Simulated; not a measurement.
# Sn2S2Ni3, r2SCAN +U: a self-consistent calculation at fixed positions

Program: an electronic-structure code (development build), plane waves with its own PAW datasets. The cell matches entry 1524229 of the Crystallography Open Database, at 0.999 times its volume per atom.

## Input

Lengths are in Å, energies in eV and positions fractional. Keys for the starting density, mixing and convergence are left out.

```yaml
crystal:
  lattice:
    - [5.40271826, 0.0, 0.0]
    - [2.64564235, 4.71062245, 0.0]
    - [2.64564235, 1.54846264, 4.44884455]
  atoms:
    - { symbol: Sn, position: [0.5, 0.5, 0.5] }
    - { symbol: S, position: [0.215, 0.215, 0.215] }
    - { symbol: S, position: [0.785, 0.785, 0.785] }
    - { symbol: Sn, position: [0.0, 0.0, 0.0] }
    - { symbol: Ni, position: [0.0, 0.5, 0.5], spin: 2.0 }
    - { symbol: Ni, position: [0.5, 0.0, 0.5], spin: 2.0 }
    - { symbol: Ni, position: [0.5, 0.5, 0.0], spin: 2.0 }
kpoints:
  mp_grid: { grid: [4, 4, 4], shift: [0.0, 0.0, 0.0] }
magnetization:
  spin_polarized: true
scf:
  occupations: { method: gaussian, width: 0.1274 }
hamiltonian:
  pseudopotentials: { kind: paw }
  xc: r2scan
  hubbard: { projectors: atomic, sites: [{ species: Ni, l: d, u_eff: 2.53 }] }
basis:
  ecutwfc: 500
```

## Result

- Free energy: -31424.6873 eV per cell, -4489.2410 eV per atom (its zero depends on the PAW datasets)
- Energy extrapolated to zero smearing: -31424.6747 eV per cell
- Valence electrons: 94
- k-points at the start of the run: 13
- Spin: collinear
- Total spin moment of the cell: about 0.6 μB

Electrons near each atom are the smooth valence density's integral over a sphere (radii in Å: Sn 1.40, S 1.32, Ni 1.38). The spheres may overlap, only waves up to 11 Å⁻¹ are summed, and the values aren't ionic charges. The spin moments are the program's own, from other spheres that don't overlap.

| Atom | Electrons | Spin moment, μB |
|---|---|---|
| Sn 1 | 12.23 | 0.02 |
| S 2 | 5.51 | 0.02 |
| S 3 | 5.51 | 0.02 |
| Sn 4 | 12.22 | 0.01 |
| Ni 5 | 18.04 | 0.17 |
| Ni 6 | 18.04 | 0.17 |
| Ni 7 | 18.04 | 0.17 |

Long-wave Fourier components of the smooth valence density, as its integral over the cell times exp(-iG·r), in electrons:

| h k l | d, Å | Re | Im |
|---|---|---|---|
| 0 0 1 | 4.449 | -13.9 | 0.00 |
| 1 0 0 | 4.449 | -13.9 | 0.00 |
| 0 1 0 | 4.449 | -13.9 | 0.00 |
| 1 1 1 | 4.388 | 42.1 | 0.00 |
| 0 1 1 | 3.840 | -2.16 | 0.00 |
| 1 0 1 | 3.840 | -2.16 | 0.00 |
| 1 1 0 | 3.840 | -2.16 | 0.00 |
| 0 1 -1 | 2.729 | 6.14 | 0.00 |
| 1 0 -1 | 2.729 | 6.14 | 0.00 |
| 1 -1 0 | 2.729 | 6.14 | 0.00 |
| 1 1 2 | 2.701 | 4.46 | 0.00 |
| 2 1 1 | 2.701 | 4.46 | 0.00 |
| 1 2 1 | 2.701 | 4.46 | 0.00 |
| 1 1 -1 | 2.326 | 36.0 | 0.00 |

This state isn't known to be the ground state.
